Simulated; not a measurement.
# V2Rb2Br6, PBE: a self-consistent calculation at fixed positions

Program: an electronic-structure code (development build), plane waves with its own PAW datasets. The cell matches entry 1530069 of the Crystallography Open Database, at 1.037 times its volume per atom.

## Input

Lengths are in Å, energies in eV and positions fractional. Keys for the starting density, mixing and convergence are left out.

```yaml
crystal:
  lattice:
    - [7.499302, 0.0, 0.0]
    - [-3.749651, 6.49459, 0.0]
    - [0.0, 0.0, 6.3574]
  atoms:
    - { symbol: V, position: [0.0, 0.0, 0.0] }
    - { symbol: V, position: [0.0, 0.0, 0.5] }
    - { symbol: Rb, position: [0.3333, 0.6667, 0.75] }
    - { symbol: Rb, position: [0.6666, 0.3333, 0.25] }
    - { symbol: Br, position: [0.1666, 0.3332, 0.25] }
    - { symbol: Br, position: [0.8334, 0.1666, 0.75] }
    - { symbol: Br, position: [0.6668, 0.8334, 0.25] }
    - { symbol: Br, position: [0.8334, 0.6668, 0.75] }
    - { symbol: Br, position: [0.1666, 0.8334, 0.25] }
    - { symbol: Br, position: [0.3332, 0.1666, 0.75] }
kpoints:
  mp_grid: { grid: [3, 3, 3], shift: [0.0, 0.0, 0.5] }
magnetization:
  spin_polarized: false
scf:
  occupations: { method: fermi_dirac }
  lower_state_search: "off"
hamiltonian:
  pseudopotentials: { kind: paw }
  xc: pbe
basis:
  ecutwfc: 420
```

## Result

- Free energy: -29068.5404 eV per cell, -2906.8540 eV per atom (its zero depends on the PAW datasets)
- Energy extrapolated to zero smearing: -29068.2372 eV per cell
- Valence electrons: 86
- k-points at the start of the run: 8
- Spin: not polarised

Electrons near each atom are the smooth valence density's integral over a sphere (radii in Å: V 1.40, Rb 1.40, Br 1.40). The spheres may overlap, only waves up to 11 Å⁻¹ are summed, and the values aren't ionic charges.

| Atom | Electrons |
|---|---|
| V 1 | 11.84 |
| V 2 | 11.84 |
| Rb 3 | 7.43 |
| Rb 4 | 7.43 |
| Br 5 | 6.10 |
| Br 6 | 6.10 |
| Br 7 | 6.10 |
| Br 8 | 6.10 |
| Br 9 | 6.10 |
| Br 10 | 6.10 |

Long-wave Fourier components of the smooth valence density, as its integral over the cell times exp(-iG·r), in electrons:

| h k l | d, Å | Re | Im |
|---|---|---|---|
| 0 1 0 | 6.495 | 21.7 | 0.00 |
| 1 0 0 | 6.495 | 21.7 | 0.00 |
| 1 -1 0 | 6.495 | 21.7 | 0.00 |
| 0 1 1 | 4.543 | -2.23 | 0.00 |
| 0 1 -1 | 4.543 | 2.23 | 0.00 |
| 1 0 1 | 4.543 | 2.23 | 0.00 |
| 1 0 -1 | 4.543 | -2.23 | 0.00 |
| 1 -1 1 | 4.543 | -2.23 | 0.00 |
| 1 -1 -1 | 4.543 | 2.23 | 0.00 |
| 1 1 0 | 3.750 | 21.4 | 0.00 |
| 1 -2 0 | 3.750 | 21.4 | 0.00 |
| 2 -1 0 | 3.750 | 21.4 | 0.01 |
| 0 2 0 | 3.247 | 3.17 | 0.00 |
| 2 0 0 | 3.247 | 3.17 | 0.00 |

This state isn't known to be the ground state.
